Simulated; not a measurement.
# Eu2Ir2In8, r2SCAN: a self-consistent calculation at fixed positions

Program: an electronic-structure code (development build), plane waves with its own PAW datasets. The cell is disordered. It was generated, and needn't be a real material.

## Input

Lengths are in Å, energies in eV and positions fractional. Keys for the starting density, mixing and convergence are left out.

```yaml
crystal:
  lattice:
    - [7.208379, 0.856581, -0.944186]
    - [0.970687, 7.068173, 0.514653]
    - [-1.567192, 1.241834, 6.288674]
  atoms:
    - { symbol: Eu, position: [0.432196, 0.902136, 0.219081] }
    - { symbol: Eu, position: [0.755494, 0.117758, 0.048664] }
    - { symbol: Ir, position: [0.535581, 0.443479, 0.498868] }
    - { symbol: Ir, position: [0.729751, 0.675495, 0.738375] }
    - { symbol: In, position: [0.032644, 0.870948, 0.858981] }
    - { symbol: In, position: [0.232569, 0.843188, 0.568999] }
    - { symbol: In, position: [0.108188, 0.513162, 0.714096] }
    - { symbol: In, position: [0.977624, 0.653003, 0.23957] }
    - { symbol: In, position: [0.345939, 0.177828, 0.646293] }
    - { symbol: In, position: [0.6173, 0.538101, 0.094534] }
    - { symbol: In, position: [0.114139, 0.293443, 0.172225] }
    - { symbol: In, position: [0.92338, 0.252267, 0.513329] }
kpoints:
  mp_grid: { grid: [3, 3, 3], shift: [0.5, 0.5, 0.5] }
magnetization:
  spin_polarized: false
scf:
  occupations: { method: fermi_dirac }
  lower_state_search: standard
hamiltonian:
  pseudopotentials: { kind: paw }
  xc: r2scan
basis:
  ecutwfc: 500
```

## Result

- Free energy: -86334.7568 eV per cell, -7194.5631 eV per atom (its zero depends on the PAW datasets)
- Energy extrapolated to zero smearing: -86334.5406 eV per cell
- Valence electrons: 172
- k-points at the start of the run: 14
- Spin: not polarised

Electrons near each atom are the smooth valence density's integral over a sphere (radii in Å: Eu 1.40, Ir 1.40, In 1.40). The spheres may overlap, only waves up to 11 Å⁻¹ are summed, and the values aren't ionic charges.

| Atom | Electrons |
|---|---|
| Eu 1 | 14.75 |
| Eu 2 | 14.78 |
| Ir 3 | 15.71 |
| Ir 4 | 15.74 |
| In 5 | 11.62 |
| In 6 | 11.56 |
| In 7 | 11.59 |
| In 8 | 11.62 |
| In 9 | 11.63 |
| In 10 | 11.57 |
| In 11 | 11.60 |
| In 12 | 11.62 |

Long-wave Fourier components of the smooth valence density, as its integral over the cell times exp(-iG·r), in electrons:

| h k l | d, Å | Re | Im |
|---|---|---|---|
| 0 1 0 | 6.553 | -11.3 | 4.99 |
| 1 0 0 | 6.481 | 6.68 | 3.89 |
| 0 0 1 | 5.868 | -7.72 | 3.21 |
| 1 1 0 | 5.682 | -0.38 | -14.8 |
| 1 0 -1 | 5.654 | 5.25 | 11.1 |
| 0 1 1 | 5.336 | 5.57 | 3.33 |
| 1 -1 -1 | 4.324 | -15.1 | -6.34 |
| 1 1 -1 | 4.239 | 7.46 | 11.2 |
| 1 -1 0 | 3.978 | 1.31 | -12.7 |
| 1 1 1 | 3.941 | -15.8 | 8.70 |
| 0 1 -1 | 3.792 | 19.5 | 10.0 |
| 1 0 1 | 3.666 | 9.07 | 24.8 |
| 2 0 -1 | 3.511 | -13.5 | 8.46 |
| 1 2 0 | 3.436 | 8.33 | -2.71 |

This state isn't known to be the ground state.
